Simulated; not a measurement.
# Tm4InGe4Ni2, a composed functional: a self-consistent calculation at fixed positions

Program: an electronic-structure code (development build), plane waves with its own PAW datasets. The cell is strained, with displaced atoms. It was generated, and needn't be a real material.

## Input

Lengths are in Å, energies in eV and positions fractional. Keys for the starting density, mixing and convergence are left out.

```yaml
crystal:
  lattice:
    - [-0.035823, 4.048164, -0.015849]
    - [7.426862, -2.089524, 0.031855]
    - [2.12437, 0.006055, -6.394722]
  atoms:
    - { symbol: Tm, position: [0.420758, 0.812109, 0.390543] }
    - { symbol: Tm, position: [0.56104, 0.174691, 0.614197] }
    - { symbol: Tm, position: [0.362719, 0.687996, 0.909895] }
    - { symbol: Tm, position: [0.691772, 0.314882, 0.081588] }
    - { symbol: In, position: [0.032499, 0.011863, 0.997818] }
    - { symbol: Ge, position: [0.238125, 0.414874, 0.706664] }
    - { symbol: Ge, position: [0.813722, 0.601104, 0.285472] }
    - { symbol: Ge, position: [0.086417, 0.133555, 0.328345] }
    - { symbol: Ge, position: [0.946498, 0.864681, 0.658447] }
    - { symbol: Ni, position: [0.203357, 0.458896, 0.360038] }
    - { symbol: Ni, position: [0.785116, 0.591032, 0.612151] }
kpoints:
  mp_grid: { grid: [5, 3, 3], shift: [0.0, 0.0, 0.0] }
magnetization:
  spin_polarized: false
scf:
  occupations: { method: fermi_dirac, width: 0.0125 }
  lower_state_search: "off"
hamiltonian:
  pseudopotentials: { kind: paw }
  xc: { exchange: { rpbe: 0.35, rpw86: 0.65 }, correlation: lyp }
basis:
  ecutwfc: 420
```

## Result

- Free energy: -86417.0143 eV per cell, -7856.0922 eV per atom (its zero depends on the PAW datasets)
- Energy extrapolated to zero smearing: -86417.0013 eV per cell
- Valence electrons: 197
- k-points at the start of the run: 23
- Spin: not polarised

Electrons near each atom are the smooth valence density's integral over a sphere (radii in Å: Tm 1.40, In 1.40, Ge 1.40, Ni 1.38). The spheres may overlap, only waves up to 11 Å⁻¹ are summed, and the values aren't ionic charges.

| Atom | Electrons |
|---|---|
| Tm 1 | 21.18 |
| Tm 2 | 21.09 |
| Tm 3 | 21.13 |
| Tm 4 | 21.12 |
| In 5 | 11.66 |
| Ge 6 | 13.46 |
| Ge 7 | 13.63 |
| Ge 8 | 13.44 |
| Ge 9 | 13.60 |
| Ni 10 | 18.19 |
| Ni 11 | 18.38 |

Long-wave Fourier components of the smooth valence density, as its integral over the cell times exp(-iG·r), in electrons:

| h k l | d, Å | Re | Im |
|---|---|---|---|
| 0 1 0 | 7.038 | -22.3 | 6.07 |
| 0 0 1 | 6.401 | -27.6 | -1.18 |
| 0 1 1 | 5.704 | -5.24 | -3.41 |
| 0 1 -1 | 4.136 | 8.71 | -9.58 |
| 1 -1 0 | 3.910 | -7.08 | -0.30 |
| 1 0 0 | 3.870 | -8.84 | -3.26 |
| 0 2 1 | 3.594 | -1.84 | 1.47 |
| 0 2 0 | 3.519 | -13.3 | -9.69 |
| 1 -1 -1 | 3.461 | -12.1 | -2.79 |
| 1 0 1 | 3.458 | -1.37 | -5.64 |
| 0 1 2 | 3.332 | -24.0 | -1.37 |
| 1 -1 1 | 3.225 | 4.26 | 9.83 |
| 0 0 2 | 3.201 | 0.84 | -0.87 |
| 1 0 -1 | 3.183 | 3.71 | 9.52 |

This state isn't known to be the ground state.
